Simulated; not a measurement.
# Ba2Si2O6Mg, r2SCAN: a self-consistent calculation at fixed positions

Program: an electronic-structure code (development build), plane waves with its own PAW datasets. The cell is a known structure type with other elements put in, at an estimated volume. It was generated, and needn't be a real material.

## Input

Lengths are in Å, energies in eV and positions fractional. Keys for the starting density, mixing and convergence are left out.

```yaml
crystal:
  lattice:
    - [2.792779, 4.837231, 0.0]
    - [-2.792779, 4.837231, 0.0]
    - [0.0, -3.22482, 5.756658]
  atoms:
    - { symbol: Ba, position: [0.22414, 0.22414, 0.67242] }
    - { symbol: Ba, position: [0.77586, 0.77586, 0.32758] }
    - { symbol: Si, position: [0.4099, 0.4099, 0.2297] }
    - { symbol: Si, position: [0.5901, 0.5901, 0.7703] }
    - { symbol: O, position: [0.2606, 0.7083, 0.2295] }
    - { symbol: O, position: [0.2606, 0.2606, 0.2295] }
    - { symbol: O, position: [0.7083, 0.2606, 0.2295] }
    - { symbol: O, position: [0.7394, 0.2917, 0.7705] }
    - { symbol: O, position: [0.2917, 0.7394, 0.7705] }
    - { symbol: O, position: [0.7394, 0.7394, 0.7705] }
    - { symbol: Mg, position: [0.0, 0.0, 0.0] }
kpoints:
  mp_grid: { grid: [4, 4, 3], shift: [0.5, 0.5, 0.5] }
magnetization:
  spin_polarized: false
scf:
  occupations: { method: fermi_dirac }
  lower_state_search: "off"
hamiltonian:
  pseudopotentials: { kind: paw }
  xc: r2scan
basis:
  ecutwfc: 500
```

## Result

- Free energy: -18553.4339 eV per cell, -1686.6758 eV per atom (its zero depends on the PAW datasets)
- Energy extrapolated to zero smearing: -18553.3960 eV per cell
- Valence electrons: 74
- k-points at the start of the run: 16
- Spin: not polarised

Electrons near each atom are the smooth valence density's integral over a sphere (radii in Å: Ba 1.40, Si 1.40, O 0.95, Mg 1.40). The spheres may overlap, only waves up to 11 Å⁻¹ are summed, and the values aren't ionic charges.

| Atom | Electrons |
|---|---|
| Ba 1 | 7.39 |
| Ba 2 | 7.39 |
| Si 3 | 9.28 |
| Si 4 | 9.28 |
| O 5 | 5.98 |
| O 6 | 5.98 |
| O 7 | 5.98 |
| O 8 | 5.98 |
| O 9 | 5.98 |
| O 10 | 5.98 |
| Mg 11 | 9.04 |

Long-wave Fourier components of the smooth valence density, as its integral over the cell times exp(-iG·r), in electrons:

| h k l | d, Å | Re | Im |
|---|---|---|---|
| 0 0 1 | 5.757 | 7.12 | 0.00 |
| 0 1 0 | 4.658 | 2.09 | 0.00 |
| 1 0 0 | 4.658 | 2.09 | 0.00 |
| 1 1 -1 | 4.658 | 2.09 | 0.00 |
| 1 1 0 | 4.220 | 9.63 | 0.00 |
| 0 1 -1 | 4.220 | 9.63 | 0.00 |
| 1 0 -1 | 4.220 | 9.63 | 0.00 |
| 0 1 1 | 3.221 | 1.74 | 0.00 |
| 1 0 1 | 3.221 | 1.74 | 0.00 |
| 1 1 -2 | 3.221 | 1.74 | 0.00 |
| 0 0 2 | 2.878 | -24.0 | 0.00 |
| 0 1 -2 | 2.811 | 18.3 | 0.00 |
| 1 0 -2 | 2.811 | 18.3 | 0.00 |
| 1 1 1 | 2.811 | 18.3 | 0.00 |

This state isn't known to be the ground state.
